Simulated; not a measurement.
# Sr6Ru4O13S, r2SCAN: a self-consistent calculation at fixed positions

Program: an electronic-structure code (development build), plane waves with its own PAW datasets. The cell is a crystal's, with a point defect. It was generated, and needn't be a real material.

## Input

Lengths are in Å, energies in eV and positions fractional. Keys for the starting density, mixing and convergence are left out.

```yaml
crystal:
  lattice:
    - [0.251888, 8.149238, -0.171169]
    - [4.018779, 0.125944, 0.074003]
    - [1.750943, -1.748271, -10.366165]
  atoms:
    - { symbol: Sr, position: [0.250465, 0.501557, 0.004038] }
    - { symbol: Sr, position: [0.751574, 0.496568, 0.993228] }
    - { symbol: Sr, position: [0.835036, 0.326732, 0.371924] }
    - { symbol: Sr, position: [0.352796, 0.321045, 0.369416] }
    - { symbol: Sr, position: [0.648488, 0.719839, 0.626718] }
    - { symbol: Sr, position: [0.140657, 0.70185, 0.62917] }
    - { symbol: Ru, position: [0.936022, 0.117382, 0.797619], spin: 2.0 }
    - { symbol: Ru, position: [0.452862, 0.075586, 0.808342], spin: 2.0 }
    - { symbol: Ru, position: [0.541479, 0.871164, 0.192783], spin: 2.0 }
    - { symbol: Ru, position: [0.050954, 0.890152, 0.198663], spin: 2.0 }
    - { symbol: O, position: [0.014254, 0.994204, 0.990854] }
    - { symbol: O, position: [0.483498, 0.993086, 0.995527] }
    - { symbol: O, position: [0.921679, 0.209715, 0.603111] }
    - { symbol: O, position: [0.403495, 0.175222, 0.612097] }
    - { symbol: O, position: [0.598486, 0.81498, 0.386627] }
    - { symbol: O, position: [0.106502, 0.783972, 0.394872] }
    - { symbol: O, position: [0.225913, 0.109956, 0.807211] }
    - { symbol: S, position: [0.699451, 0.098201, 0.810334] }
    - { symbol: O, position: [0.942026, 0.597262, 0.808484] }
    - { symbol: O, position: [0.462706, 0.644063, 0.809309] }
    - { symbol: O, position: [0.300366, 0.907991, 0.209044] }
    - { symbol: O, position: [0.805391, 0.887765, 0.196652] }
    - { symbol: O, position: [0.55493, 0.395749, 0.196114] }
    - { symbol: O, position: [0.05883, 0.366101, 0.190894] }
kpoints:
  mp_grid: { grid: [3, 5, 2], shift: [0.5, 0.5, 0.0] }
magnetization:
  spin_polarized: true
scf:
  occupations: { method: fermi_dirac }
hamiltonian:
  pseudopotentials: { kind: paw }
  xc: r2scan
basis:
  ecutwfc: 500
```

## Result

- Free energy: -53202.7739 eV per cell, -2216.7822 eV per atom (its zero depends on the PAW datasets)
- Energy extrapolated to zero smearing: -53202.6616 eV per cell
- Valence electrons: 208
- k-points at the start of the run: 16
- Spin: collinear

Electrons near each atom are the smooth valence density's integral over a sphere (radii in Å: Sr 1.40, Ru 1.40, O 0.95, S 1.32). The spheres may overlap, only waves up to 11 Å⁻¹ are summed, and the values aren't ionic charges. The spin moments are the program's own, from other spheres that don't overlap.

| Atom | Electrons | Spin moment, μB |
|---|---|---|
| Sr 1 | 7.98 | 0.00 |
| Sr 2 | 8.06 | 0.02 |
| Sr 3 | 8.03 | 0.00 |
| Sr 4 | 8.04 | 0.00 |
| Sr 5 | 8.12 | 0.01 |
| Sr 6 | 8.04 | 0.00 |
| Ru 7 | 15.81 | 0.81 |
| Ru 8 | 16.53 | 0.89 |
| Ru 9 | 15.42 | 1.00 |
| Ru 10 | 15.38 | 1.10 |
| O 11 | 5.65 | 0.13 |
| O 12 | 5.73 | 0.17 |
| O 13 | 5.65 | 0.05 |
| O 14 | 5.63 | 0.04 |
| O 15 | 5.65 | 0.04 |
| O 16 | 5.62 | 0.06 |
| O 17 | 5.74 | 0.12 |
| S 18 | 6.63 | 0.10 |
| O 19 | 5.73 | 0.13 |
| O 20 | 5.85 | 0.17 |
| O 21 | 5.72 | 0.15 |
| O 22 | 5.67 | 0.17 |
| O 23 | 5.73 | 0.20 |
| O 24 | 5.72 | 0.20 |

Long-wave Fourier components of the smooth valence density, as its integral over the cell times exp(-iG·r), in electrons:

| h k l | d, Å | Re | Im |
|---|---|---|---|
| 0 0 1 | 10.433 | 22.4 | -0.05 |
| 1 0 0 | 8.049 | -1.85 | -0.64 |
| 1 0 -1 | 6.888 | 0.62 | -1.11 |
| 1 0 1 | 5.958 | -3.69 | -0.37 |
| 0 0 2 | 5.216 | -45.3 | 1.85 |
| 1 0 -2 | 4.709 | 2.22 | 2.17 |
| 1 0 2 | 4.107 | -0.42 | -3.04 |
| 2 0 0 | 4.024 | 35.1 | 2.59 |
| 0 1 0 | 3.967 | 32.8 | 4.71 |
| 2 0 -1 | 3.958 | 33.3 | 0.16 |
| 0 1 1 | 3.910 | 31.1 | 3.80 |
| 1 1 0 | 3.682 | -3.80 | -8.08 |
| 2 0 1 | 3.580 | -13.0 | 4.03 |
| 1 1 1 | 3.554 | 2.22 | -7.15 |

This state isn't known to be the ground state.
